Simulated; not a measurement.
# Ni4Sn4S4, a composed functional: a self-consistent calculation at fixed positions

Program: an electronic-structure code (development build), plane waves with its own PAW datasets. The cell is a known structure type with other elements put in, then strained and with its atoms displaced. It was generated, and needn't be a real material.

## Input

Lengths are in Å, energies in eV and positions fractional. Keys for the starting density, mixing and convergence are left out.

```yaml
crystal:
  lattice:
    - [5.844992, 0.084244, -0.085059]
    - [0.084244, 5.771439, 0.118802]
    - [-0.085059, 0.118802, 5.687765]
  atoms:
    - { symbol: Ni, position: [0.97985, 0.981443, 0.972652] }
    - { symbol: Ni, position: [0.544466, 0.038092, 0.49474] }
    - { symbol: Ni, position: [0.47265, 0.520603, 0.988733] }
    - { symbol: Ni, position: [0.025454, 0.460734, 0.490451] }
    - { symbol: Sn, position: [0.647928, 0.64521, 0.643034] }
    - { symbol: Sn, position: [0.864515, 0.368549, 0.145288] }
    - { symbol: Sn, position: [0.132315, 0.909617, 0.361632] }
    - { symbol: Sn, position: [0.377899, 0.122162, 0.869476] }
    - { symbol: S, position: [0.383573, 0.418555, 0.367552] }
    - { symbol: S, position: [0.11793, 0.609557, 0.867468] }
    - { symbol: S, position: [0.877551, 0.121393, 0.61712] }
    - { symbol: S, position: [0.619958, 0.891221, 0.128194] }
kpoints:
  mp_grid: { grid: [3, 3, 3], shift: [0.0, 0.5, 0.5] }
magnetization:
  spin_polarized: false
scf:
  occupations: { method: fermi_dirac, width: 0.0328 }
  lower_state_search: "off"
hamiltonian:
  pseudopotentials: { kind: paw }
  xc: { exchange: { rpw86: 0.56, pbe: 0.44 }, correlation: pbesol }
basis:
  ecutwfc: 420
```

## Result

- Free energy: -51338.0768 eV per cell, -4278.1731 eV per atom (its zero depends on the PAW datasets)
- Energy extrapolated to zero smearing: -51338.0727 eV per cell
- Valence electrons: 152
- k-points at the start of the run: 14
- Spin: not polarised

Electrons near each atom are the smooth valence density's integral over a sphere (radii in Å: Ni 1.38, Sn 1.40, S 1.32). The spheres may overlap, only waves up to 11 Å⁻¹ are summed, and the values aren't ionic charges.

| Atom | Electrons |
|---|---|
| Ni 1 | 18.12 |
| Ni 2 | 18.19 |
| Ni 3 | 18.17 |
| Ni 4 | 18.18 |
| Sn 5 | 12.43 |
| Sn 6 | 12.51 |
| Sn 7 | 12.39 |
| Sn 8 | 12.48 |
| S 9 | 5.52 |
| S 10 | 5.51 |
| S 11 | 5.74 |
| S 12 | 5.55 |

Long-wave Fourier components of the smooth valence density, as its integral over the cell times exp(-iG·r), in electrons:

| h k l | d, Å | Re | Im |
|---|---|---|---|
| 1 0 0 | 5.841 | 0.63 | 2.77 |
| 0 1 0 | 5.766 | 2.52 | -4.68 |
| 0 0 1 | 5.682 | -0.16 | 1.74 |
| 1 1 0 | 4.166 | 0.32 | -4.18 |
| 1 0 -1 | 4.136 | -1.21 | 8.42 |
| 0 1 1 | 4.135 | -4.12 | 1.09 |
| 1 -1 0 | 4.043 | 1.47 | -0.49 |
| 1 0 1 | 4.012 | -2.98 | -14.4 |
| 0 1 -1 | 3.965 | 2.43 | -1.54 |
| 1 -1 -1 | 3.376 | 38.3 | -16.0 |
| 1 1 1 | 3.374 | 37.4 | -7.93 |
| 1 1 -1 | 3.346 | 42.3 | 7.48 |
| 1 -1 1 | 3.218 | 38.6 | 10.1 |
| 2 0 0 | 2.921 | 47.1 | -3.21 |

This state isn't known to be the ground state.
